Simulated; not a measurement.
# BiKO6Li6, a composed functional: a self-consistent calculation at fixed positions

Program: an electronic-structure code (development build), plane waves with its own PAW datasets. The cell matches entry 1559515 of the Crystallography Open Database, at 1.042 times its volume per atom.

## Input

Lengths are in Å, energies in eV and positions fractional. Keys for the starting density, mixing and convergence are left out.

```yaml
crystal:
  lattice:
    - [4.266161, 2.463069, 2.464935]
    - [-4.266161, 2.463069, 2.464935]
    - [0.0, -4.926139, 2.464935]
  atoms:
    - { symbol: Bi, position: [0.0, 0.0, 0.0] }
    - { symbol: K, position: [0.5, 0.5, 0.5] }
    - { symbol: O, position: [0.2781, 0.9103, 0.2781] }
    - { symbol: O, position: [0.2781, 0.2781, 0.9103] }
    - { symbol: O, position: [0.9103, 0.2781, 0.2781] }
    - { symbol: O, position: [0.7219, 0.0897, 0.7219] }
    - { symbol: O, position: [0.0897, 0.7219, 0.7219] }
    - { symbol: O, position: [0.7219, 0.7219, 0.0897] }
    - { symbol: Li, position: [0.6549, 0.3451, 0.0] }
    - { symbol: Li, position: [0.0, 0.6549, 0.3451] }
    - { symbol: Li, position: [0.3451, 0.0, 0.6549] }
    - { symbol: Li, position: [0.3451, 0.6549, 0.0] }
    - { symbol: Li, position: [0.0, 0.3451, 0.6549] }
    - { symbol: Li, position: [0.6549, 0.0, 0.3451] }
kpoints:
  mp_grid: { grid: [4, 4, 4], shift: [0.0, 0.0, 0.0] }
magnetization:
  spin_polarized: false
scf:
  occupations: { method: fermi_dirac, width: 0.0188 }
  lower_state_search: "off"
hamiltonian:
  pseudopotentials: { kind: paw }
  xc: { exchange: rpbe, correlation: pbe }
basis:
  ecutwfc: 420
```

## Result

- Free energy: -18610.2803 eV per cell, -1329.3057 eV per atom (its zero depends on the PAW datasets)
- Energy extrapolated to zero smearing: -18610.2803 eV per cell
- Valence electrons: 78
- k-points at the start of the run: 13
- Spin: not polarised

Electrons near each atom are the smooth valence density's integral over a sphere (radii in Å: Bi 1.40, K 1.40, O 0.95, Li 1.40). The spheres may overlap, only waves up to 11 Å⁻¹ are summed, and the values aren't ionic charges.

| Atom | Electrons |
|---|---|
| Bi 1 | 13.03 |
| K 2 | 7.85 |
| O 3 | 5.69 |
| O 4 | 5.69 |
| O 5 | 5.69 |
| O 6 | 5.69 |
| O 7 | 5.69 |
| O 8 | 5.69 |
| Li 9 | 3.63 |
| Li 10 | 3.63 |
| Li 11 | 3.63 |
| Li 12 | 3.63 |
| Li 13 | 3.63 |
| Li 14 | 3.63 |

Long-wave Fourier components of the smooth valence density, as its integral over the cell times exp(-iG·r), in electrons:

| h k l | d, Å | Re | Im |
|---|---|---|---|
| 0 0 1 | 5.227 | 9.46 | 0.00 |
| 0 1 0 | 5.227 | 9.46 | 0.00 |
| 1 0 0 | 5.227 | 9.46 | 0.00 |
| 0 1 -1 | 4.266 | 6.33 | 0.00 |
| 1 0 -1 | 4.266 | 6.33 | 0.00 |
| 1 -1 0 | 4.266 | 6.33 | 0.00 |
| 1 0 1 | 3.307 | 11.7 | 0.00 |
| 1 1 0 | 3.307 | 11.7 | 0.00 |
| 0 1 1 | 3.307 | 11.7 | 0.00 |
| 1 1 -1 | 3.305 | 14.6 | 0.00 |
| 1 -1 1 | 3.305 | 14.6 | 0.00 |
| 1 -1 -1 | 3.305 | 14.6 | 0.00 |
| 0 0 2 | 2.614 | 0.04 | 0.00 |
| 0 2 0 | 2.614 | 0.04 | 0.00 |

This state isn't known to be the ground state.
